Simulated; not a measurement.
# Cd4Pd4, r2SCAN: a self-consistent calculation at fixed positions

Program: an electronic-structure code (development build), plane waves with its own PAW datasets. The cell is a crystal's, with a point defect. It was generated, and needn't be a real material.

## Input

Lengths are in Å, energies in eV and positions fractional. Keys for the starting density, mixing and convergence are left out.

```yaml
crystal:
  lattice:
    - [3.066384, 2.921822, -3.536277]
    - [-3.037353, 3.069263, 3.683423]
    - [3.013278, 0.102751, 3.577672]
  atoms:
    - { symbol: Cd, position: [0.994088, 0.999384, 0.994013] }
    - { symbol: Cd, position: [0.496165, 0.518824, 0.992152] }
    - { symbol: Cd, position: [0.748845, 0.249737, 0.537457] }
    - { symbol: Pd, position: [0.272002, 0.768339, 0.528559] }
    - { symbol: Pd, position: [0.239697, 0.240432, 0.520576] }
    - { symbol: Cd, position: [0.785017, 0.771483, 0.493477] }
    - { symbol: Pd, position: [0.510096, 0.014143, 0.006999] }
    - { symbol: Pd, position: [0.994563, 0.496086, 0.013442] }
kpoints:
  mp_grid: { grid: [4, 4, 4], shift: [0.5, 0.0, 0.0] }
magnetization:
  spin_polarized: false
scf:
  occupations: { method: fermi_dirac, width: 0.0208 }
  lower_state_search: "off"
hamiltonian:
  pseudopotentials: { kind: paw }
  xc: r2scan
basis:
  ecutwfc: 500
```

## Result

- Free energy: -61017.8015 eV per cell, -7627.2252 eV per atom (its zero depends on the PAW datasets)
- Energy extrapolated to zero smearing: -61017.7994 eV per cell
- Valence electrons: 152
- k-points at the start of the run: 32
- Spin: not polarised

Electrons near each atom are the smooth valence density's integral over a sphere (radii in Å: Cd 1.40, Pd 1.40). The spheres may overlap, only waves up to 11 Å⁻¹ are summed, and the values aren't ionic charges.

| Atom | Electrons |
|---|---|
| Cd 1 | 19.02 |
| Cd 2 | 18.93 |
| Cd 3 | 18.99 |
| Pd 4 | 17.38 |
| Pd 5 | 17.40 |
| Cd 6 | 18.99 |
| Pd 7 | 17.42 |
| Pd 8 | 17.36 |

Long-wave Fourier components of the smooth valence density, as its integral over the cell times exp(-iG·r), in electrons:

| h k l | d, Å | Re | Im |
|---|---|---|---|
| 0 1 0 | 5.092 | 5.09 | 0.11 |
| 1 0 0 | 4.981 | 2.50 | 4.97 |
| 1 -1 0 | 4.659 | 3.19 | 1.31 |
| 0 0 1 | 4.608 | 0.74 | 7.31 |
| 0 1 1 | 3.651 | -0.95 | 0.89 |
| 1 -1 -1 | 3.590 | 3.12 | 4.92 |
| 1 0 -1 | 3.483 | -3.41 | -0.57 |
| 1 0 1 | 3.291 | -0.99 | -2.75 |
| 0 1 -1 | 3.223 | -7.09 | -0.40 |
| 1 -1 1 | 3.032 | 2.81 | 1.24 |
| 1 1 0 | 2.993 | 4.19 | 0.76 |
| 1 -2 0 | 2.784 | 0.80 | -7.97 |
| 2 -1 0 | 2.730 | 6.56 | -2.82 |
| 1 -2 -1 | 2.583 | 0.91 | 0.16 |

This state isn't known to be the ground state.
